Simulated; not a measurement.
# Rb3AuO, r2SCAN: a self-consistent calculation at fixed positions

Program: an electronic-structure code (development build), plane waves with its own PAW datasets. The cell is strained, with displaced atoms. It was generated, and needn't be a real material.

## Input

Lengths are in Å, energies in eV and positions fractional. Keys for the starting density, mixing and convergence are left out.

```yaml
crystal:
  lattice:
    - [5.60837, 0.001807, -0.054025]
    - [0.001807, 5.339804, 0.01392]
    - [-0.054025, 0.01392, 5.488349]
  atoms:
    - { symbol: Rb, position: [0.480564, 0.46401, 0.979053] }
    - { symbol: Rb, position: [0.997794, 0.537191, 0.520527] }
    - { symbol: Rb, position: [0.495941, 0.985949, 0.47624] }
    - { symbol: Au, position: [0.00632, 0.977637, 0.002426] }
    - { symbol: O, position: [0.498448, 0.501602, 0.492281] }
kpoints:
  mp_grid: { grid: [3, 4, 4], shift: [0.0, 0.5, 0.0] }
magnetization:
  spin_polarized: false
scf:
  occupations: { method: fermi_dirac }
  lower_state_search: "off"
hamiltonian:
  pseudopotentials: { kind: paw }
  xc: r2scan
basis:
  ecutwfc: 500
```

## Result

- Free energy: -23567.1595 eV per cell, -4713.4319 eV per atom (its zero depends on the PAW datasets)
- Energy extrapolated to zero smearing: -23567.1514 eV per cell
- Valence electrons: 52
- k-points at the start of the run: 24
- Spin: not polarised

Electrons near each atom are the smooth valence density's integral over a sphere (radii in Å: Rb 1.40, Au 1.40, O 0.95). The spheres may overlap, only waves up to 11 Å⁻¹ are summed, and the values aren't ionic charges.

| Atom | Electrons |
|---|---|
| Rb 1 | 7.49 |
| Rb 2 | 7.49 |
| Rb 3 | 7.51 |
| Au 4 | 17.79 |
| O 5 | 5.57 |

Long-wave Fourier components of the smooth valence density, as the integral over the cell of the density times exp(-iG·r), in electrons:

| h k l | d, Å | Re | Im |
|---|---|---|---|
| 1 0 0 | 5.608 | 3.65 | -1.65 |
| 0 0 1 | 5.487 | 3.67 | 0.20 |
| 0 1 0 | 5.340 | 3.74 | 2.98 |
| 1 0 -1 | 3.961 | 14.4 | -2.02 |
| 1 0 1 | 3.884 | 14.4 | -0.24 |
| 1 1 0 | 3.868 | 14.0 | 3.89 |
| 1 -1 0 | 3.866 | 14.1 | -4.03 |
| 0 1 1 | 3.837 | 14.2 | -3.10 |
| 0 1 -1 | 3.817 | 14.0 | 1.13 |
| 1 -1 -1 | 3.186 | 20.4 | -2.24 |
| 1 1 -1 | 3.176 | 20.9 | 2.07 |
| 1 1 1 | 3.147 | 19.9 | 2.50 |
| 1 -1 1 | 3.135 | 20.5 | -1.68 |
| 2 0 0 | 2.804 | 26.7 | 0.42 |

This state isn't known to be the ground state.
